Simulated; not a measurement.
# Cd2Br4, PBE: a self-consistent calculation at fixed positions

Program: an electronic-structure code (development build), plane waves with its own PAW datasets. The cell is strained, with displaced atoms. It was generated, and needn't be a real material.

## Input

Lengths are in Å, energies in eV and positions fractional. Keys for the starting density, mixing and convergence are left out.

```yaml
crystal:
  lattice:
    - [5.831268, 3.38969, 0.26182]
    - [-1.970959, 3.436807, -0.029775]
    - [0.24331, -2.204895, 6.162501]
  atoms:
    - { symbol: Cd, position: [0.012223, 0.983054, 0.996443] }
    - { symbol: Cd, position: [0.498749, 0.487709, 0.987217] }
    - { symbol: Br, position: [0.136518, 0.307741, 0.732079] }
    - { symbol: Br, position: [0.625861, 0.867929, 0.756973] }
    - { symbol: Br, position: [0.357142, 0.094344, 0.23396] }
    - { symbol: Br, position: [0.893591, 0.616865, 0.239053] }
kpoints:
  mp_grid: { grid: [3, 5, 3], shift: [0.0, 0.0, 0.5] }
magnetization:
  spin_polarized: false
scf:
  occupations: { method: fermi_dirac }
  lower_state_search: "off"
hamiltonian:
  pseudopotentials: { kind: paw }
  xc: pbe
basis:
  ecutwfc: 420
```

## Result

- Free energy: -27646.4062 eV per cell, -4607.7344 eV per atom (its zero depends on the PAW datasets)
- Energy extrapolated to zero smearing: -27646.4062 eV per cell
- Valence electrons: 68
- k-points at the start of the run: 23
- Spin: not polarised

Electrons near each atom are the smooth valence density's integral over a sphere (radii in Å: Cd 1.40, Br 1.40). The spheres may overlap, only waves up to 11 Å⁻¹ are summed, and the values aren't ionic charges.

| Atom | Electrons |
|---|---|
| Cd 1 | 18.70 |
| Cd 2 | 18.67 |
| Br 3 | 6.11 |
| Br 4 | 6.13 |
| Br 5 | 6.13 |
| Br 6 | 6.12 |

Long-wave Fourier components of the smooth valence density, as its integral over the cell times exp(-iG·r), in electrons:

| h k l | d, Å | Re | Im |
|---|---|---|---|
| 1 0 0 | 6.713 | 0.63 | -2.76 |
| 0 0 1 | 6.177 | 36.2 | 1.84 |
| 1 0 -1 | 4.801 | -0.03 | 1.02 |
| 1 0 1 | 4.327 | -0.98 | -2.92 |
| 0 1 -1 | 3.789 | -0.88 | 0.87 |
| 0 1 0 | 3.755 | 1.59 | 0.11 |
| 2 0 0 | 3.357 | 28.0 | -2.11 |
| 1 1 -1 | 3.352 | 27.8 | 0.17 |
| 1 -1 0 | 3.317 | 29.2 | -3.94 |
| 1 -1 1 | 3.251 | 15.1 | -0.30 |
| 1 1 0 | 3.239 | 15.3 | -0.42 |
| 0 0 2 | 3.088 | 15.4 | 1.38 |
| 2 0 -1 | 3.087 | 15.3 | -2.09 |
| 1 0 -2 | 2.924 | 0.59 | 1.46 |

This state isn't known to be the ground state.
